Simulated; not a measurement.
# Bi2Ba2S8B2Se, r2SCAN: a self-consistent calculation at fixed positions

Program: an electronic-structure code (development build), plane waves with its own PAW datasets. The cell is a crystal's, with a point defect. It was generated, and needn't be a real material.

## Input

Lengths are in Å, energies in eV and positions fractional. Keys for the starting density, mixing and convergence are left out.

```yaml
crystal:
  lattice:
    - [0.005157, 6.540129, -0.051119]
    - [7.83453, -3.263877, -0.047629]
    - [1.662309, 0.06186, -7.568139]
  atoms:
    - { symbol: Bi, position: [0.457595, 0.917066, 0.252042] }
    - { symbol: Bi, position: [0.572355, 0.108287, 0.743857] }
    - { symbol: Ba, position: [0.832281, 0.656535, 0.687621] }
    - { symbol: Ba, position: [0.186965, 0.357656, 0.319337] }
    - { symbol: S, position: [0.33397, 0.6755, 0.550879] }
    - { symbol: S, position: [0.637458, 0.307742, 0.457115] }
    - { symbol: S, position: [0.980505, 0.938083, 0.332226] }
    - { symbol: S, position: [0.041775, 0.072525, 0.669508] }
    - { symbol: S, position: [0.619317, 0.731437, 0.076215] }
    - { symbol: S, position: [0.903902, 0.279643, 0.94211] }
    - { symbol: S, position: [0.394474, 0.295078, 0.918664] }
    - { symbol: S, position: [0.118415, 0.735548, 0.065151] }
    - { symbol: B, position: [0.893181, 0.781708, 0.167389] }
    - { symbol: B, position: [0.092538, 0.201918, 0.841875] }
    - { symbol: Se, position: [0.283101, 0.581566, 0.922264] }
kpoints:
  mp_grid: { grid: [3, 3, 3], shift: [0.0, 0.5, 0.0] }
magnetization:
  spin_polarized: false
scf:
  occupations: { method: fermi_dirac, width: 0.0114 }
  lower_state_search: "off"
hamiltonian:
  pseudopotentials: { kind: paw }
  xc: r2scan
basis:
  ecutwfc: 500
```

## Result

- Free energy: -49799.3955 eV per cell, -3319.9597 eV per atom (its zero depends on the PAW datasets)
- Energy extrapolated to zero smearing: -49799.3954 eV per cell
- Valence electrons: 120
- k-points at the start of the run: 14
- Spin: not polarised

Electrons near each atom are the smooth valence density's integral over a sphere (radii in Å: Bi 1.40, Ba 1.40, S 1.32, B 1.15, Se 1.40). The spheres may overlap, only waves up to 11 Å⁻¹ are summed, and the values aren't ionic charges.

| Atom | Electrons |
|---|---|
| Bi 1 | 12.61 |
| Bi 2 | 12.69 |
| Ba 3 | 7.30 |
| Ba 4 | 7.32 |
| S 5 | 5.22 |
| S 6 | 5.30 |
| S 7 | 5.35 |
| S 8 | 5.46 |
| S 9 | 5.50 |
| S 10 | 5.45 |
| S 11 | 5.33 |
| S 12 | 5.49 |
| B 13 | 2.98 |
| B 14 | 3.02 |
| Se 15 | 15.00 |

Long-wave Fourier components of the smooth valence density, as its integral over the cell times exp(-iG·r), in electrons:

| h k l | d, Å | Re | Im |
|---|---|---|---|
| 0 1 0 | 7.639 | 2.34 | 5.74 |
| 0 0 1 | 7.552 | 12.3 | 7.25 |
| 0 1 1 | 6.095 | 2.05 | -0.25 |
| 1 -1 0 | 6.016 | -12.7 | 13.9 |
| 1 0 0 | 6.008 | -11.6 | -13.5 |
| 1 0 1 | 4.955 | -6.79 | -11.0 |
| 1 -1 -1 | 4.884 | -6.64 | 14.2 |
| 0 1 -1 | 4.855 | -22.5 | 13.3 |
| 1 -1 1 | 4.545 | -0.18 | 10.1 |
| 1 0 -1 | 4.483 | 3.80 | -10.5 |
| 1 -2 0 | 4.022 | -3.00 | -9.67 |
| 1 1 0 | 4.014 | -0.39 | 12.9 |
| 1 1 1 | 3.854 | -11.3 | 13.1 |
| 1 -2 -1 | 3.824 | -8.86 | -12.1 |

This state isn't known to be the ground state.
